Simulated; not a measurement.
# AgC, a composed functional: a self-consistent calculation at fixed positions

Program: an electronic-structure code (development build), plane waves with its own PAW datasets. The cell is a known structure type with other elements put in, at an estimated volume. It was generated, and needn't be a real material.

## Input

Lengths are in Å, energies in eV and positions fractional. Keys for the starting density, mixing and convergence are left out.

```yaml
crystal:
  lattice:
    - [0.0, 2.184056, 2.184056]
    - [2.184056, 0.0, 2.184056]
    - [2.184056, 2.184056, 0.0]
  atoms:
    - { symbol: Ag, position: [0.0, 0.0, 0.0] }
    - { symbol: C, position: [0.5, 0.5, 0.5] }
kpoints:
  mp_grid: { grid: [4, 4, 4], shift: [0, 0, 0] }
magnetization:
  spin_polarized: false
scf:
  occupations: { method: gaussian, width: 0.1152 }
hamiltonian:
  pseudopotentials: { kind: paw }
  xc: { exchange: pbe, correlation: pbe, exx: { coeff: 0.066 } }
basis:
  ecutwfc: 420
```

## Result

The hybrid ran on the mesh above. Its free energy and density were then corrected to a 7×7×7 mesh, by adding the change that a PBE run showed between the two meshes.

- Free energy: -7837.1500 eV per cell, -3918.5750 eV per atom (its zero depends on the PAW datasets)
- Valence electrons: 23
- k-points at the start of the run: 8
- Spin: not polarised

Electrons near each atom are the smooth valence density's integral over a sphere (radii in Å: Ag 1.40, C 1.06). The spheres may overlap, only waves up to 11 Å⁻¹ are summed, and the values aren't ionic charges.

| Atom | Electrons |
|---|---|
| Ag 1 | 18.65 |
| C 2 | 3.73 |

Long-wave Fourier components of the smooth valence density, as its integral over the cell times exp(-iG·r), in electrons:

| h k l | d, Å | Re | Im |
|---|---|---|---|
| 0 0 1 | 2.522 | 9.02 | 0.00 |
| 0 1 0 | 2.522 | 9.02 | 0.00 |
| 1 0 0 | 2.522 | 9.02 | 0.00 |
| 1 1 1 | 2.522 | 9.02 | 0.00 |
| 0 1 1 | 2.184 | 10.7 | 0.00 |
| 1 0 1 | 2.184 | 10.7 | 0.00 |
| 1 1 0 | 2.184 | 10.7 | 0.00 |
| 0 1 -1 | 1.544 | 5.83 | 0.00 |
| 1 0 -1 | 1.544 | 5.83 | 0.00 |
| 1 1 2 | 1.544 | 5.83 | 0.00 |
| 1 2 1 | 1.544 | 5.83 | 0.00 |
| 1 -1 0 | 1.544 | 5.83 | 0.00 |
| 2 1 1 | 1.544 | 5.83 | 0.00 |
| 0 1 2 | 1.317 | 3.40 | 0.00 |

This state isn't known to be the ground state.
